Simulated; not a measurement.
# Sm6Ge10, r2SCAN: a self-consistent calculation at fixed positions

Program: an electronic-structure code (development build), plane waves with its own PAW datasets. The cell is a slab in vacuum. It was generated, and needn't be a real material.

## Input

Lengths are in Å, energies in eV and positions fractional. Keys for the starting density, mixing and convergence are left out.

```yaml
crystal:
  lattice:
    - [6.859202, 0.0, 0.0]
    - [-3.471587, -10.305038, 0.0]
    - [0.0, 0.0, 21.44701122]
  atoms:
    - { symbol: Sm, position: [0.145885, 0.844584, 0.49102109] }
    - { symbol: Sm, position: [0.873917, 0.290866, 0.52429932] }
    - { symbol: Sm, position: [0.599808, 0.740283, 0.56446868] }
    - { symbol: Sm, position: [0.314767, 0.17764, 0.60367438] }
    - { symbol: Sm, position: [0.712559, 0.961743, 0.41096351] }
    - { symbol: Sm, position: [0.425043, 0.403625, 0.45332138] }
    - { symbol: Ge, position: [0.54873, 0.033765, 0.53114372] }
    - { symbol: Ge, position: [0.642613, 0.218319, 0.40982444] }
    - { symbol: Ge, position: [0.175206, 0.124207, 0.47239606] }
    - { symbol: Ge, position: [0.455243, 0.677343, 0.43477143] }
    - { symbol: Ge, position: [0.248501, 0.439888, 0.59832449] }
    - { symbol: Ge, position: [0.820315, 0.593122, 0.49584396] }
    - { symbol: Ge, position: [0.902018, 0.015071, 0.54642966] }
    - { symbol: Ge, position: [0.626332, 0.454078, 0.58330436] }
    - { symbol: Ge, position: [0.007872, 0.235106, 0.39632562] }
    - { symbol: Ge, position: [0.179834, 0.569362, 0.5080413] }
kpoints:
  mp_grid: { grid: [3, 2, 1], shift: [0.0, 0.5, 0.0] }
magnetization:
  spin_polarized: false
scf:
  occupations: { method: fermi_dirac }
hamiltonian:
  pseudopotentials: { kind: paw }
  xc: r2scan
efield:
  axis: 3
  dipole_correction: true
  amplitude: 0.018
basis:
  ecutwfc: 500
```

## Result

- Free energy: -92550.8107 eV per cell, -5784.4257 eV per atom (its zero depends on the PAW datasets)
- Energy extrapolated to zero smearing: -92550.3658 eV per cell
- Valence electrons: 236
- k-points at the start of the run: 3
- Spin: not polarised

Electrons near each atom are the smooth valence density's integral over a sphere (radii in Å: Sm 1.40, Ge 1.40). The spheres may overlap, only waves up to 11 Å⁻¹ are summed, and the values aren't ionic charges.

| Atom | Electrons |
|---|---|
| Sm 1 | 13.69 |
| Sm 2 | 13.72 |
| Sm 3 | 13.68 |
| Sm 4 | 13.69 |
| Sm 5 | 13.71 |
| Sm 6 | 13.70 |
| Ge 7 | 13.01 |
| Ge 8 | 12.89 |
| Ge 9 | 13.08 |
| Ge 10 | 12.95 |
| Ge 11 | 12.92 |
| Ge 12 | 13.03 |
| Ge 13 | 13.11 |
| Ge 14 | 12.96 |
| Ge 15 | 12.95 |
| Ge 16 | 13.10 |

Long-wave Fourier components of the smooth valence density, as its integral over the cell times exp(-iG·r), in electrons:

| h k l | d, Å | Re | Im |
|---|---|---|---|
| 0 0 1 | 21.447 | -214 | 2.50 |
| 0 0 2 | 10.723 | 156 | -4.39 |
| 0 1 0 | 10.305 | -2.63 | -29.6 |
| 0 1 1 | 9.289 | 0.41 | 11.7 |
| 0 1 -1 | 9.289 | 4.49 | 32.9 |
| 0 1 2 | 7.430 | 1.54 | 11.7 |
| 0 1 -2 | 7.430 | -5.37 | -19.9 |
| 0 0 3 | 7.149 | -84.1 | 5.41 |
| 1 -1 0 | 6.516 | 19.1 | 27.1 |
| 1 0 0 | 6.500 | -15.1 | 3.46 |
| 1 -1 1 | 6.235 | -4.25 | -11.7 |
| 1 -1 -1 | 6.235 | -26.4 | -33.0 |
| 1 0 1 | 6.221 | 21.3 | -7.75 |
| 1 0 -1 | 6.221 | 2.08 | 1.15 |

This state isn't known to be the ground state.
